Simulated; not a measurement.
# Ti2Cl2O2, PBE0: a self-consistent calculation at fixed positions

Program: an electronic-structure code (development build), plane waves with its own PAW datasets. The cell is strained, with displaced atoms. It was generated, and needn't be a real material.

## Input

Lengths are in Å, energies in eV and positions fractional. Keys for the starting density, mixing and convergence are left out.

```yaml
crystal:
  lattice:
    - [3.773032, 0.001342, 0.105737]
    - [0.001197, 3.337839, 0.203089]
    - [0.224029, 0.482486, 7.960393]
  atoms:
    - { symbol: Ti, position: [0.990093, 0.482817, 0.120008], spin: 1.0 }
    - { symbol: Ti, position: [0.501175, 0.01068, 0.873949], spin: -1.0 }
    - { symbol: Cl, position: [0.990477, 0.00933, 0.317962] }
    - { symbol: Cl, position: [0.48489, 0.516398, 0.67728] }
    - { symbol: O, position: [0.990242, 0.987588, 0.936017] }
    - { symbol: O, position: [0.499988, 0.507198, 0.070216] }
kpoints:
  mp_grid: { grid: [5, 5, 3], shift: [0, 0, 0] }
magnetization:
  spin_polarized: true
scf:
  occupations: { method: fermi_dirac }
hamiltonian:
  pseudopotentials: { kind: paw }
  xc: pbe0
total_charge: -2
basis:
  ecutwfc: 420
```

## Result

- Free energy: -8283.6405 eV per cell, -1380.6067 eV per atom (its zero depends on the PAW datasets)
- Energy extrapolated to zero smearing: -8283.6404 eV per cell
- Valence electrons: 52
- k-points at the start of the run: 38
- Spin: collinear
- Total spin moment of the cell: about 0.0 μB

Electrons near each atom are the smooth valence density's integral over a sphere (radii in Å: Ti 1.40, Cl 1.28, O 0.95). The spheres may overlap, only waves up to 11 Å⁻¹ are summed, and the values aren't ionic charges. The spin moments are the program's own, from other spheres that don't overlap.

| Atom | Electrons | Spin moment, μB |
|---|---|---|
| Ti 1 | 12.09 | 1.11 |
| Ti 2 | 11.90 | -1.13 |
| Cl 3 | 6.58 | 0.02 |
| Cl 4 | 6.56 | -0.03 |
| O 5 | 5.90 | 0.00 |
| O 6 | 5.90 | 0.01 |

Long-wave Fourier components of the smooth valence density, as its integral over the cell times exp(-iG·r), in electrons:

| h k l | d, Å | Re | Im |
|---|---|---|---|
| 0 0 1 | 7.907 | 21.0 | -0.01 |
| 0 0 2 | 3.954 | 1.25 | -0.43 |
| 1 0 0 | 3.768 | -0.01 | 0.76 |
| 1 0 1 | 3.479 | 1.17 | -14.4 |
| 1 0 -1 | 3.330 | -0.38 | 15.3 |
| 0 1 0 | 3.319 | 0.00 | -0.61 |
| 0 1 1 | 3.202 | -0.88 | 7.24 |
| 0 1 -1 | 2.936 | 0.71 | -8.19 |
| 1 0 2 | 2.808 | 0.45 | -2.30 |
| 0 1 2 | 2.709 | -0.41 | 24.8 |
| 1 0 -2 | 2.654 | 0.79 | 2.90 |
| 0 0 3 | 2.636 | -1.03 | -0.40 |
| 1 -1 0 | 2.496 | 0.45 | 0.86 |
| 1 1 0 | 2.486 | 0.46 | -0.26 |

This state isn't known to be the ground state. A hybrid can settle in a wrong state on a partly filled d or f shell, so these values are doubtful.
